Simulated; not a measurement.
# Mn2P2Li2, a composed functional: a self-consistent calculation at fixed positions

Program: an electronic-structure code (development build), plane waves with its own PAW datasets. The cell is strained, with displaced atoms. It was generated, and needn't be a real material.

## Input

Lengths are in Å, energies in eV and positions fractional. Keys for the starting density, mixing and convergence are left out.

```yaml
crystal:
  lattice:
    - [4.225156, 0.000519, 0.000528]
    - [0.000519, 4.225398, -0.000328]
    - [0.000761, -0.000473, 6.089914]
  atoms:
    - { symbol: Mn, position: [0.964408, 0.03098, 0.986642] }
    - { symbol: Mn, position: [0.493284, 0.509628, 0.009917] }
    - { symbol: P, position: [0.988872, 0.50295, 0.780575] }
    - { symbol: P, position: [0.485239, 0.042814, 0.194257] }
    - { symbol: Li, position: [0.009275, 0.018336, 0.482048] }
    - { symbol: Li, position: [0.478649, 0.487327, 0.500375] }
kpoints:
  mp_grid: { grid: [4, 4, 3], shift: [0.0, 0.0, 0.0] }
magnetization:
  spin_polarized: false
scf:
  occupations: { method: fermi_dirac, width: 0.0204 }
  lower_state_search: "off"
hamiltonian:
  pseudopotentials: { kind: paw }
  xc: { exchange: rpw86, correlation: lyp }
basis:
  ecutwfc: 420
```

## Result

- Free energy: -9800.4931 eV per cell, -1633.4155 eV per atom (its zero depends on the PAW datasets)
- Energy extrapolated to zero smearing: -9800.4864 eV per cell
- Valence electrons: 46
- k-points at the start of the run: 26
- Spin: not polarised

Electrons near each atom are the smooth valence density's integral over a sphere (radii in Å: Mn 1.40, P 1.39, Li 1.40). The spheres may overlap, only waves up to 11 Å⁻¹ are summed, and the values aren't ionic charges.

| Atom | Electrons |
|---|---|
| Mn 1 | 14.44 |
| Mn 2 | 14.45 |
| P 3 | 4.59 |
| P 4 | 4.72 |
| Li 5 | 2.55 |
| Li 6 | 2.57 |

Long-wave Fourier components of the smooth valence density, as its integral over the cell times exp(-iG·r), in electrons:

| h k l | d, Å | Re | Im |
|---|---|---|---|
| 0 0 1 | 6.090 | 24.2 | 0.19 |
| 0 1 0 | 4.225 | -0.34 | -2.87 |
| 1 0 0 | 4.225 | -0.28 | 1.73 |
| 1 0 1 | 3.472 | -1.30 | 8.40 |
| 0 1 -1 | 3.472 | 0.61 | 1.81 |
| 0 1 1 | 3.471 | -0.30 | -4.48 |
| 1 0 -1 | 3.471 | -0.04 | -3.64 |
| 0 0 2 | 3.045 | 21.1 | 0.33 |
| 1 1 0 | 2.988 | 20.8 | 0.43 |
| 1 -1 0 | 2.987 | 20.0 | 4.68 |
| 1 1 1 | 2.683 | 15.5 | 0.06 |
| 1 1 -1 | 2.683 | 14.9 | 0.16 |
| 1 -1 1 | 2.682 | 13.6 | 4.34 |
| 1 -1 -1 | 2.682 | 14.9 | 4.73 |

This state isn't known to be the ground state.
